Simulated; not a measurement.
# Pb2W2, a composed functional: a self-consistent calculation at fixed positions

Program: an electronic-structure code (development build), plane waves with its own PAW datasets. The cell is a known structure type with other elements put in, at an estimated volume. It was generated, and needn't be a real material.

## Input

Lengths are in Å, energies in eV and positions fractional. Keys for the starting density, mixing and convergence are left out.

```yaml
crystal:
  lattice:
    - [4.20162722, 0.0, 0.0]
    - [0.0, 4.20162722, 0.0]
    - [0.0, 0.0, 5.31569532]
  atoms:
    - { symbol: Pb, position: [0.25, 0.25, 0.237] }
    - { symbol: Pb, position: [0.75, 0.75, 0.763] }
    - { symbol: W, position: [0.75, 0.25, 0.0] }
    - { symbol: W, position: [0.25, 0.75, 0.0] }
kpoints:
  mp_grid: { grid: [4, 4, 4], shift: [0.0, 0.0, 0.5] }
magnetization:
  spin_polarized: false
scf:
  occupations: { method: fermi_dirac }
  lower_state_search: "off"
hamiltonian:
  pseudopotentials: { kind: paw }
  xc: { exchange: slater, correlation: lyp }
basis:
  ecutwfc: 420
```

## Result

- Free energy: -43031.1471 eV per cell, -10757.7868 eV per atom (its zero depends on the PAW datasets)
- Energy extrapolated to zero smearing: -43031.1228 eV per cell
- Valence electrons: 56
- k-points at the start of the run: 12
- Spin: not polarised

Electrons near each atom are the smooth valence density's integral over a sphere (radii in Å: Pb 1.40, W 1.40). The spheres may overlap, only waves up to 11 Å⁻¹ are summed, and the values aren't ionic charges.

| Atom | Electrons |
|---|---|
| Pb 1 | 12.85 |
| Pb 2 | 12.85 |
| W 3 | 12.99 |
| W 4 | 12.99 |

Long-wave Fourier components of the smooth valence density, as its integral over the cell times exp(-iG·r), in electrons:

| h k l | d, Å | Re | Im |
|---|---|---|---|
| 0 0 1 | 5.316 | 24.3 | 0.00 |
| 0 1 1 | 3.296 | -16.3 | 0.00 |
| 0 1 -1 | 3.296 | 16.3 | 0.00 |
| 1 0 1 | 3.296 | -16.3 | 0.00 |
| 1 0 -1 | 3.296 | 16.3 | 0.00 |
| 1 1 0 | 2.971 | -0.20 | 0.00 |
| 1 -1 0 | 2.971 | 0.20 | 0.00 |
| 0 0 2 | 2.658 | -0.22 | 0.00 |
| 1 1 1 | 2.593 | 11.1 | 0.00 |
| 1 1 -1 | 2.593 | 11.1 | 0.00 |
| 1 -1 1 | 2.593 | -11.1 | 0.00 |
| 1 -1 -1 | 2.593 | -11.1 | 0.00 |
| 0 1 2 | 2.246 | -1.86 | 0.00 |
| 0 1 -2 | 2.246 | 1.86 | 0.00 |

This state isn't known to be the ground state.
